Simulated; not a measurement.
# Co2VGa, PBE +U: a self-consistent calculation at fixed positions

Program: an electronic-structure code (development build), plane waves with its own PAW datasets. The cell matches entry 1524871 of the Crystallography Open Database, at 1.040 times its volume per atom.

## Input

Lengths are in Å, energies in eV and positions fractional. Keys for the starting density, mixing and convergence are left out.

```yaml
crystal:
  lattice:
    - [0.0, 2.928798, 2.928798]
    - [2.928798, 0.0, 2.928798]
    - [2.928798, 2.928798, 0.0]
  atoms:
    - { symbol: Co, position: [0.25, 0.25, 0.25] }
    - { symbol: Co, position: [0.75, 0.75, 0.75] }
    - { symbol: V, position: [0.5, 0.5, 0.5] }
    - { symbol: Ga, position: [0.0, 0.0, 0.0] }
kpoints:
  mp_grid: { grid: [5, 5, 5], shift: [0.0, 0.0, 0.0] }
magnetization:
  spin_polarized: false
scf:
  occupations: { method: gaussian, width: 0.0107 }
  lower_state_search: "off"
hamiltonian:
  pseudopotentials: { kind: paw }
  xc: pbe
  hubbard:
    projectors: all-electron-ortho-atomic
    sites: [{ species: V, l: d, u_eff: 3.7 }]
basis:
  ecutwfc: 420
```

## Result

- Free energy: -16944.6870 eV per cell, -4236.1718 eV per atom (its zero depends on the PAW datasets)
- Energy extrapolated to zero smearing: -16944.6867 eV per cell
- Valence electrons: 60
- k-points at the start of the run: 10
- Spin: not polarised

Electrons near each atom are the smooth valence density's integral over a sphere (radii in Å: Co 1.39, V 1.40, Ga 1.40). The spheres may overlap, only waves up to 11 Å⁻¹ are summed, and the values aren't ionic charges.

| Atom | Electrons |
|---|---|
| Co 1 | 17.03 |
| Co 2 | 17.03 |
| V 3 | 12.48 |
| Ga 4 | 12.60 |

Eigenvalues of the Hubbard occupation matrices (for one spin):

- V 3 3d: 0.14 0.14 0.54 0.54 0.54

Long-wave Fourier components of the smooth valence density, as its integral over the cell times exp(-iG·r), in electrons:

| h k l | d, Å | Re | Im |
|---|---|---|---|
| 0 0 1 | 3.382 | 0.67 | 0.00 |
| 0 1 0 | 3.382 | 0.67 | 0.00 |
| 1 0 0 | 3.382 | 0.67 | 0.00 |
| 1 1 1 | 3.382 | 0.67 | 0.00 |
| 0 1 1 | 2.929 | -7.84 | 0.00 |
| 1 0 1 | 2.929 | -7.84 | 0.00 |
| 1 1 0 | 2.929 | -7.84 | 0.00 |
| 0 1 -1 | 2.071 | 32.6 | 0.00 |
| 1 0 -1 | 2.071 | 32.6 | 0.00 |
| 1 1 2 | 2.071 | 32.6 | 0.00 |
| 1 -1 0 | 2.071 | 32.6 | 0.00 |
| 1 2 1 | 2.071 | 32.6 | 0.00 |
| 2 1 1 | 2.071 | 32.6 | 0.00 |
| 0 1 2 | 1.766 | 1.44 | 0.00 |

This state isn't known to be the ground state.
